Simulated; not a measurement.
# PdTe2Ag2, PBE: a self-consistent calculation at fixed positions

Program: an electronic-structure code (development build), plane waves with its own PAW datasets. The cell is a known structure type with other elements put in, at an estimated volume. It was generated, and needn't be a real material.

## Input

Lengths are in Å, energies in eV and positions fractional. Keys for the starting density, mixing and convergence are left out.

```yaml
crystal:
  lattice:
    - [0.0, 3.6942, 0.0]
    - [5.59433, 0.0, 0.0]
    - [2.797165, 1.8471, -6.077726]
  atoms:
    - { symbol: Pd, position: [0.0, 0.0, 0.0] }
    - { symbol: Te, position: [0.3627, 0.8627, 0.2746] }
    - { symbol: Te, position: [0.6373, 0.1373, 0.7254] }
    - { symbol: Ag, position: [0.35758, 0.35758, 0.28484] }
    - { symbol: Ag, position: [0.64242, 0.64242, 0.71516] }
kpoints:
  mp_grid: { grid: [5, 4, 3], shift: [0.5, 0.0, 0.0] }
magnetization:
  spin_polarized: false
scf:
  occupations: { method: fermi_dirac }
  lower_state_search: "off"
hamiltonian:
  pseudopotentials: { kind: paw }
  xc: pbe
basis:
  ecutwfc: 420
```

## Result

- Free energy: -36113.5329 eV per cell, -7222.7066 eV per atom (its zero depends on the PAW datasets)
- Energy extrapolated to zero smearing: -36113.5175 eV per cell
- Valence electrons: 88
- k-points at the start of the run: 31
- Spin: not polarised

Electrons near each atom are the smooth valence density's integral over a sphere (radii in Å: Pd 1.40, Te 1.40, Ag 1.40). The spheres may overlap, only waves up to 11 Å⁻¹ are summed, and the values aren't ionic charges.

| Atom | Electrons |
|---|---|
| Pd 1 | 17.68 |
| Te 2 | 14.27 |
| Te 3 | 14.27 |
| Ag 4 | 17.91 |
| Ag 5 | 17.91 |

Long-wave Fourier components of the smooth valence density, as its integral over the cell times exp(-iG·r), in electrons:

| h k l | d, Å | Re | Im |
|---|---|---|---|
| 0 0 1 | 6.078 | 4.41 | 0.00 |
| 0 1 0 | 5.082 | 11.8 | 0.00 |
| 0 1 1 | 5.082 | 11.8 | 0.00 |
| 1 0 0 | 3.535 | -18.3 | 0.00 |
| 1 0 1 | 3.535 | -18.3 | 0.00 |
| 0 1 2 | 3.281 | 19.3 | 0.00 |
| 0 1 -1 | 3.281 | 19.3 | 0.00 |
| 1 1 1 | 3.083 | 18.5 | 0.00 |
| 1 -1 0 | 3.083 | 18.5 | 0.00 |
| 0 0 2 | 3.039 | -29.4 | 0.00 |
| 0 2 1 | 2.797 | 52.4 | 0.00 |
| 1 1 0 | 2.749 | 8.37 | 0.00 |
| 1 1 2 | 2.749 | 8.37 | 0.00 |
| 1 -1 1 | 2.749 | 8.37 | 0.00 |

This state isn't known to be the ground state.
